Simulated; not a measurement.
# Cu2F8Na4, PBE +U: a self-consistent calculation at fixed positions

Program: an electronic-structure code (development build), plane waves with its own PAW datasets. The cell is a slab in vacuum. It was generated, and needn't be a real material.

## Input

Lengths are in Å, energies in eV and positions fractional. Keys for the starting density, mixing and convergence are left out.

```yaml
crystal:
  lattice:
    - [9.293292, 0.0, 0.0]
    - [0.210922, 5.778586, 0.0]
    - [0.0, 0.0, 19.08070903]
  atoms:
    - { symbol: Cu, position: [0.990361, 0.057542, 0.54666629], spin: 1.0 }
    - { symbol: Cu, position: [0.510311, 0.508949, 0.54106556], spin: -1.0 }
    - { symbol: F, position: [0.466264, 0.230791, 0.46555464] }
    - { symbol: F, position: [0.960007, 0.226821, 0.44836338] }
    - { symbol: F, position: [0.543413, 0.739888, 0.44798634] }
    - { symbol: F, position: [0.049057, 0.796496, 0.4786366] }
    - { symbol: Na, position: [0.190031, 0.398984, 0.46109304] }
    - { symbol: Na, position: [0.686383, 0.124807, 0.4674211] }
    - { symbol: Na, position: [0.814716, 0.567418, 0.44547611] }
    - { symbol: Na, position: [0.312791, 0.914711, 0.46401173] }
    - { symbol: F, position: [0.186149, 0.155458, 0.55136387] }
    - { symbol: F, position: [0.684335, 0.403956, 0.55452389] }
    - { symbol: F, position: [0.840744, 0.894543, 0.53876123] }
    - { symbol: F, position: [0.327158, 0.659992, 0.54457855] }
kpoints:
  mp_grid: { grid: [2, 3, 1], shift: [0.5, 0.5, 0.0] }
magnetization:
  spin_polarized: true
scf:
  occupations: { method: fermi_dirac }
hamiltonian:
  pseudopotentials: { kind: paw }
  xc: pbe
  hubbard:
    projectors: all-electron-ortho-atomic
    sites: [{ species: Cu, l: d, u_eff: 6.7 }]
efield:
  axis: 3
  dipole_correction: true
  amplitude: 0.194
basis:
  ecutwfc: 420
```

## Result

- Free energy: -25664.9079 eV per cell, -1833.2077 eV per atom (its zero depends on the PAW datasets)
- Energy extrapolated to zero smearing: -25664.9078 eV per cell
- Valence electrons: 130
- k-points at the start of the run: 3
- Spin: collinear
- Total spin moment of the cell: about 0.0 μB

Electrons near each atom are the smooth valence density's integral over a sphere (radii in Å: Cu 1.40, F 0.96, Na 1.40). The spheres may overlap, only waves up to 11 Å⁻¹ are summed, and the values aren't ionic charges. The spin moments are the program's own, from other spheres that don't overlap.

| Atom | Electrons | Spin moment, μB |
|---|---|---|
| Cu 1 | 18.96 | 0.69 |
| Cu 2 | 18.85 | -0.70 |
| F 3 | 6.67 | -0.04 |
| F 4 | 6.67 | 0.03 |
| F 5 | 6.64 | -0.05 |
| F 6 | 6.66 | 0.07 |
| Na 7 | 8.24 | 0.00 |
| Na 8 | 8.37 | 0.00 |
| Na 9 | 8.16 | 0.00 |
| Na 10 | 8.35 | 0.00 |
| F 11 | 6.68 | 0.03 |
| F 12 | 6.75 | -0.04 |
| F 13 | 6.76 | 0.06 |
| F 14 | 6.69 | -0.04 |

Long-wave Fourier components of the smooth valence density, as the integral over the cell of the density times exp(-iG·r), in electrons:

| h k l | d, Å | Re | Im |
|---|---|---|---|
| 0 0 1 | 19.081 | -124 | 2.71 |
| 0 0 2 | 9.540 | 108 | -4.96 |
| 1 0 0 | 9.287 | 0.20 | 1.76 |
| 1 0 1 | 8.351 | 0.66 | -0.69 |
| 1 0 -1 | 8.351 | -0.75 | -2.06 |
| 1 0 2 | 6.655 | -1.51 | -0.94 |
| 1 0 -2 | 6.655 | 0.78 | 1.61 |
| 0 0 3 | 6.360 | -83.1 | 6.41 |
| 0 1 0 | 5.779 | 1.07 | -7.78 |
| 0 1 1 | 5.530 | -0.14 | 7.82 |
| 0 1 -1 | 5.530 | -2.44 | 6.76 |
| 1 0 3 | 5.248 | 2.07 | 2.86 |
| 1 0 -3 | 5.248 | -0.17 | -0.56 |
| 1 1 0 | 4.989 | 35.0 | -11.3 |

This state isn't known to be the ground state.
